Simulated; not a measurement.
# TiS, LDA +U with spin-orbit coupling: a self-consistent calculation at fixed positions

Program: an electronic-structure code (development build), plane waves with its own PAW datasets. The cell is a known structure type with other elements put in, at an estimated volume. It was generated, and needn't be a real material.

## Input

Lengths are in Å, energies in eV and positions fractional. Keys for the starting density, mixing and convergence are left out.

```yaml
crystal:
  lattice:
    - [0.0, 2.70196737, 2.70196737]
    - [2.70196737, 0.0, 2.70196737]
    - [2.70196737, 2.70196737, 0.0]
  atoms:
    - { symbol: Ti, position: [0.0, 0.0, 0.0] }
    - { symbol: S, position: [0.5, 0.5, 0.5] }
kpoints:
  mp_grid: { grid: [6, 6, 6], shift: [0.0, 0.0, 0.0] }
magnetization:
  noncollinear: true
  spin_orbit: true
scf:
  occupations: { method: fermi_dirac, width: 0.0913 }
hamiltonian:
  pseudopotentials: { kind: paw_fr }
  xc: lda
  hubbard:
    projectors: all-electron-ortho-atomic
    sites: [{ species: Ti, l: d, u_eff: 2.08 }]
basis:
  ecutwfc: 420
```

## Result

- Free energy: -3319.7429 eV per cell, -1659.8714 eV per atom (its zero depends on the PAW datasets)
- Energy extrapolated to zero smearing: -3319.7356 eV per cell
- Valence electrons: 18
- k-points at the start of the run: 112 (the crystal's symmetry wasn't imposed)
- Spin: spinor wavefunctions, with every site's spin moment under 0.01 μB

Electrons near each atom are the smooth valence density's integral over a sphere (radii in Å: Ti 1.40, S 1.32). The spheres may overlap, only waves up to 11 Å⁻¹ are summed, and the values aren't ionic charges.

| Atom | Electrons |
|---|---|
| Ti 1 | 10.59 |
| S 2 | 5.37 |

Eigenvalues of the Hubbard occupation matrices (spin and orbital together):

- Ti 1 3d: 0.10 0.10 0.11 0.11 0.16 0.16 0.16 0.16 0.85 0.85

Long-wave Fourier components of the smooth valence density, as the integral over the cell of the density times exp(-iG·r), in electrons:

| h k l | d, Å | Re | Im |
|---|---|---|---|
| 0 1 0 | 3.120 | 4.66 | 0.00 |
| 1 0 0 | 3.120 | 4.66 | 0.00 |
| 0 0 1 | 3.120 | 4.66 | 0.00 |
| 1 1 1 | 3.120 | 4.66 | 0.00 |
| 0 1 1 | 2.702 | 8.78 | 0.00 |
| 1 0 1 | 2.702 | 8.78 | 0.00 |
| 1 1 0 | 2.702 | 8.78 | 0.00 |
| 1 -1 0 | 1.911 | 5.23 | 0.00 |
| 0 1 -1 | 1.911 | 5.23 | 0.00 |
| 1 0 -1 | 1.911 | 5.23 | 0.00 |
| 1 1 2 | 1.911 | 5.23 | 0.00 |
| 1 2 1 | 1.911 | 5.23 | 0.00 |
| 2 1 1 | 1.911 | 5.23 | 0.00 |
| 1 -1 1 | 1.629 | 3.45 | 0.00 |

A later search on this cell and these settings reached a state 224 meV per atom lower, so the state above isn't the ground state.
